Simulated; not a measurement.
# Hf2Ni6, PBE +U: a self-consistent calculation at fixed positions

Program: an electronic-structure code (development build), plane waves with its own PAW datasets. The cell is a known structure type with other elements put in, at an estimated volume. It was generated, and needn't be a real material.

## Input

Lengths are in Å, energies in eV and positions fractional. Keys for the starting density, mixing and convergence are left out.

```yaml
crystal:
  lattice:
    - [0.0, 3.470806, 0.0]
    - [3.470806, 0.0, 0.0]
    - [3.470806, 3.470806, -8.077382]
  atoms:
    - { symbol: Hf, position: [0.0, 0.0, 0.0] }
    - { symbol: Hf, position: [0.0, 0.0, 0.5] }
    - { symbol: Ni, position: [0.5, 0.5, 0.0], spin: 2.0 }
    - { symbol: Ni, position: [0.5, 0.5, 0.5], spin: 2.0 }
    - { symbol: Ni, position: [0.75, 0.25, 0.25], spin: 2.0 }
    - { symbol: Ni, position: [0.75, 0.25, 0.75], spin: 2.0 }
    - { symbol: Ni, position: [0.25, 0.75, 0.25], spin: 2.0 }
    - { symbol: Ni, position: [0.25, 0.75, 0.75], spin: 2.0 }
kpoints:
  mp_grid: { grid: [6, 6, 3], shift: [0.0, 0.0, 0.0] }
magnetization:
  spin_polarized: true
scf:
  occupations: { method: fermi_dirac, width: 0.0991 }
hamiltonian:
  pseudopotentials: { kind: paw }
  xc: pbe
  hubbard:
    sites: [{ species: Ni, l: d, u_eff: 1.93 }]
    projectors: all-electron-ortho-atomic
basis:
  ecutwfc: 420
```

## Result

- Free energy: -66478.0062 eV per cell, -8309.7508 eV per atom (its zero depends on the PAW datasets)
- Energy extrapolated to zero smearing: -66477.9219 eV per cell
- Valence electrons: 160
- k-points at the start of the run: 56 (the crystal's symmetry wasn't imposed)
- Spin: collinear, with every site's spin moment under 0.01 μB

Electrons near each atom are the smooth valence density's integral over a sphere (radii in Å: Hf 1.40, Ni 1.38). The spheres may overlap, only waves up to 11 Å⁻¹ are summed, and the values aren't ionic charges.

| Atom | Electrons |
|---|---|
| Hf 1 | 24.51 |
| Hf 2 | 24.51 |
| Ni 3 | 18.22 |
| Ni 4 | 18.22 |
| Ni 5 | 18.05 |
| Ni 6 | 18.05 |
| Ni 7 | 18.05 |
| Ni 8 | 18.05 |

Long-wave Fourier components of the smooth valence density, as the integral over the cell of the density times exp(-iG·r), in electrons:

| h k l | d, Å | Re | Im |
|---|---|---|---|
| 0 0 2 | 4.039 | 10.1 | 0.00 |
| 0 1 0 | 3.189 | 8.09 | 0.00 |
| 0 1 2 | 3.189 | 8.09 | 0.00 |
| 1 0 0 | 3.189 | 8.09 | 0.00 |
| 1 0 2 | 3.189 | 8.09 | 0.00 |
| 1 1 2 | 2.454 | 5.54 | 0.00 |
| 1 -1 0 | 2.454 | 5.54 | 0.00 |
| 0 1 4 | 2.127 | 3.98 | 0.00 |
| 0 1 -2 | 2.127 | 3.98 | 0.00 |
| 1 0 4 | 2.127 | 3.98 | 0.00 |
| 1 0 -2 | 2.127 | 3.98 | 0.00 |
| 1 1 0 | 2.097 | 90.9 | 0.00 |
| 1 -1 2 | 2.097 | 90.9 | 0.00 |
| 1 -1 -2 | 2.097 | 90.9 | 0.00 |

This state isn't known to be the ground state.
